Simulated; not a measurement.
# BaF2, r2SCAN with spin-orbit coupling: a self-consistent calculation at fixed positions

Program: an electronic-structure code (development build), plane waves with its own PAW datasets. The cell is strained, with displaced atoms. It was generated, and needn't be a real material.

## Input

Lengths are in Å, energies in eV and positions fractional. Keys for the starting density, mixing and convergence are left out.

```yaml
crystal:
  lattice:
    - [0.008268, 3.031457, 3.101012]
    - [2.92963, -0.033711, 3.142991]
    - [2.937001, 3.080806, -0.041081]
  atoms:
    - { symbol: Ba, position: [0.014911, 0.005881, 0.000367] }
    - { symbol: F, position: [0.244952, 0.263723, 0.255546] }
    - { symbol: F, position: [0.736303, 0.761892, 0.737728] }
kpoints:
  mp_grid: { grid: [5, 5, 5], shift: [0.0, 0.0, 0.0] }
magnetization:
  noncollinear: true
  spin_orbit: true
scf:
  occupations: { method: gaussian, width: 0.0538 }
hamiltonian:
  pseudopotentials: { kind: paw_fr }
  xc: r2scan
basis:
  ecutwfc: 500
```

## Result

- Free energy: -7577.1249 eV per cell, -2525.7083 eV per atom (its zero depends on the PAW datasets)
- Energy extrapolated to zero smearing: -7577.1249 eV per cell
- Valence electrons: 24
- k-points at the start of the run: 63
- Spin: spinor wavefunctions, with every site's spin moment under 0.01 μB

Electrons near each atom are the smooth valence density's integral over a sphere (radii in Å: Ba 1.40, F 0.96). The spheres may overlap, only waves up to 11 Å⁻¹ are summed, and the values aren't ionic charges.

| Atom | Electrons |
|---|---|
| Ba 1 | 7.39 |
| F 2 | 6.75 |
| F 3 | 6.75 |

Long-wave Fourier components of the smooth valence density, as its integral over the cell times exp(-iG·r), in electrons:

| h k l | d, Å | Re | Im |
|---|---|---|---|
| 0 0 1 | 3.551 | 3.90 | -0.02 |
| 0 1 0 | 3.539 | 4.48 | -0.17 |
| 1 1 1 | 3.492 | 5.50 | -0.58 |
| 1 0 0 | 3.478 | 4.10 | -0.42 |
| 1 1 0 | 3.142 | -7.72 | -0.24 |
| 1 0 1 | 3.072 | -7.64 | -1.25 |
| 0 1 1 | 2.929 | -7.67 | 0.52 |
| 0 1 -1 | 2.227 | 10.5 | -0.96 |
| 2 1 1 | 2.168 | 10.1 | 0.19 |
| 1 2 1 | 2.143 | 9.91 | -0.92 |
| 1 0 -1 | 2.142 | 9.98 | 0.20 |
| 1 1 2 | 2.126 | 9.77 | 0.00 |
| 1 -1 0 | 2.115 | 9.71 | 1.11 |
| 1 1 -1 | 1.893 | 0.86 | -0.09 |

This state isn't known to be the ground state.
